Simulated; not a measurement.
# Cr2S2, r2SCAN +U: a self-consistent calculation at fixed positions

Program: an electronic-structure code (development build), plane waves with its own PAW datasets. The cell is strained, with displaced atoms. It was generated, and needn't be a real material.

## Input

Lengths are in Å, energies in eV and positions fractional. Keys for the starting density, mixing and convergence are left out.

```yaml
crystal:
  lattice:
    - [3.530062, 0.01649, 0.044737]
    - [-1.75075, 2.965094, -0.087718]
    - [0.074657, -0.125926, 5.968637]
  atoms:
    - { symbol: Cr, position: [0.97993, 0.994506, 0.990401], spin: 3.0 }
    - { symbol: Cr, position: [0.99635, 0.013041, 0.480785], spin: 3.0 }
    - { symbol: S, position: [0.300013, 0.653593, 0.245908], spin: 0.0 }
    - { symbol: S, position: [0.683239, 0.359025, 0.757393], spin: 0.0 }
kpoints:
  mp_grid: { grid: [6, 6, 3], shift: [0.5, 0.5, 0.0] }
magnetization:
  spin_polarized: true
scf:
  occupations: { method: fermi_dirac }
hamiltonian:
  pseudopotentials: { kind: paw }
  xc: r2scan
  hubbard:
    projectors: all-electron-ortho-atomic
    sites: [{ species: Cr, l: d, u_eff: 1.17 }]
basis:
  ecutwfc: 500
```

## Result

- Free energy: -8579.1267 eV per cell, -2144.7817 eV per atom (its zero depends on the PAW datasets)
- Energy extrapolated to zero smearing: -8579.1032 eV per cell
- Valence electrons: 40
- k-points at the start of the run: 54
- Spin: collinear
- Total spin moment of the cell: about 8.0 μB

Electrons near each atom are the smooth valence density's integral over a sphere (radii in Å: Cr 1.40, S 1.32). The spheres may overlap, only waves up to 11 Å⁻¹ are summed, and the values aren't ionic charges. The spin moments are the program's own, from other spheres that don't overlap.

| Atom | Electrons | Spin moment, μB |
|---|---|---|
| Cr 1 | 13.34 | 3.36 |
| Cr 2 | 13.24 | 3.53 |
| S 3 | 5.62 | -0.05 |
| S 4 | 5.58 | -0.05 |

Long-wave Fourier components of the smooth valence density, as the integral over the cell of the density times exp(-iG·r), in electrons:

| h k l | d, Å | Re | Im |
|---|---|---|---|
| 0 0 1 | 5.963 | 0.42 | -0.74 |
| 1 0 0 | 3.048 | 17.0 | 1.31 |
| 1 -1 0 | 3.021 | 16.0 | 1.59 |
| 0 0 2 | 2.982 | 13.1 | 3.52 |
| 0 1 0 | 2.971 | 15.5 | -0.31 |
| 1 -1 1 | 2.744 | 3.83 | -0.35 |
| 1 0 -1 | 2.714 | 4.05 | 1.71 |
| 1 0 1 | 2.714 | -4.22 | 0.20 |
| 0 1 -1 | 2.707 | -3.42 | 1.66 |
| 1 -1 -1 | 2.648 | -3.61 | 0.03 |
| 0 1 1 | 2.615 | 3.08 | 0.32 |
| 1 -1 2 | 2.170 | 15.4 | 4.12 |
| 0 1 -2 | 2.152 | 15.3 | -2.96 |
| 1 0 -2 | 2.132 | 15.1 | -1.47 |

This state isn't known to be the ground state.
